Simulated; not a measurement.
# Ba2Co2O8, r2SCAN: a self-consistent calculation at fixed positions

Program: an electronic-structure code (development build), plane waves with its own PAW datasets. The cell is a known structure type with other elements put in, then strained and with its atoms displaced. It was generated, and needn't be a real material.

## Input

Lengths are in Å, energies in eV and positions fractional. Keys for the starting density, mixing and convergence are left out.

```yaml
crystal:
  lattice:
    - [4.06034, 0.024729, -0.043568]
    - [1.985918, -7.235238, -0.041317]
    - [0.061971, -0.015526, -5.730364]
  atoms:
    - { symbol: Ba, position: [0.881626, 0.306178, 0.566426] }
    - { symbol: Ba, position: [0.168482, 0.698226, 0.052477] }
    - { symbol: Co, position: [0.409227, 0.16263, 0.029969] }
    - { symbol: Co, position: [0.574321, 0.834205, 0.515982] }
    - { symbol: O, position: [0.365248, 0.317459, 0.321024] }
    - { symbol: O, position: [0.721985, 0.669307, 0.764992] }
    - { symbol: O, position: [0.330054, 0.414867, 0.780563] }
    - { symbol: O, position: [0.70365, 0.58933, 0.294879] }
    - { symbol: O, position: [0.487875, 0.038004, 0.676802] }
    - { symbol: O, position: [0.47214, 0.95393, 0.144869] }
    - { symbol: O, position: [0.934788, 0.181132, 0.962147] }
    - { symbol: O, position: [0.086622, 0.870039, 0.480741] }
kpoints:
  mp_grid: { grid: [5, 3, 3], shift: [0.5, 0.5, 0.0] }
magnetization:
  spin_polarized: false
scf:
  occupations: { method: fermi_dirac }
  lower_state_search: "off"
hamiltonian:
  pseudopotentials: { kind: paw }
  xc: r2scan
basis:
  ecutwfc: 500
```

## Result

- Free energy: -26730.4847 eV per cell, -2227.5404 eV per atom (its zero depends on the PAW datasets)
- Energy extrapolated to zero smearing: -26730.2039 eV per cell
- Valence electrons: 102
- k-points at the start of the run: 23
- Spin: not polarised

Electrons near each atom are the smooth valence density's integral over a sphere (radii in Å: Ba 1.40, Co 1.39, O 0.95). The spheres may overlap, only waves up to 11 Å⁻¹ are summed, and the values aren't ionic charges.

| Atom | Electrons |
|---|---|
| Ba 1 | 7.47 |
| Ba 2 | 7.41 |
| Co 3 | 17.27 |
| Co 4 | 17.18 |
| O 5 | 5.46 |
| O 6 | 5.48 |
| O 7 | 5.45 |
| O 8 | 5.47 |
| O 9 | 5.54 |
| O 10 | 5.63 |
| O 11 | 5.49 |
| O 12 | 5.47 |

Long-wave Fourier components of the smooth valence density, as its integral over the cell times exp(-iG·r), in electrons:

| h k l | d, Å | Re | Im |
|---|---|---|---|
| 0 1 0 | 7.247 | 13.3 | -0.62 |
| 0 0 1 | 5.729 | -1.57 | 1.15 |
| 0 1 1 | 4.507 | 1.57 | -20.7 |
| 0 1 -1 | 4.482 | -0.14 | -18.8 |
| 1 0 0 | 3.921 | -26.7 | -2.49 |
| 1 1 0 | 3.897 | -26.8 | -4.30 |
| 0 2 0 | 3.624 | -16.3 | 0.90 |
| 1 0 1 | 3.266 | -3.94 | -12.0 |
| 1 1 1 | 3.256 | 0.31 | 12.2 |
| 1 0 -1 | 3.207 | 5.06 | -16.7 |
| 1 1 -1 | 3.189 | -0.88 | 13.0 |
| 1 -1 0 | 3.127 | 0.80 | -3.28 |
| 1 2 0 | 3.089 | 0.21 | -2.81 |
| 0 2 1 | 3.070 | -1.43 | -30.3 |

This state isn't known to be the ground state.
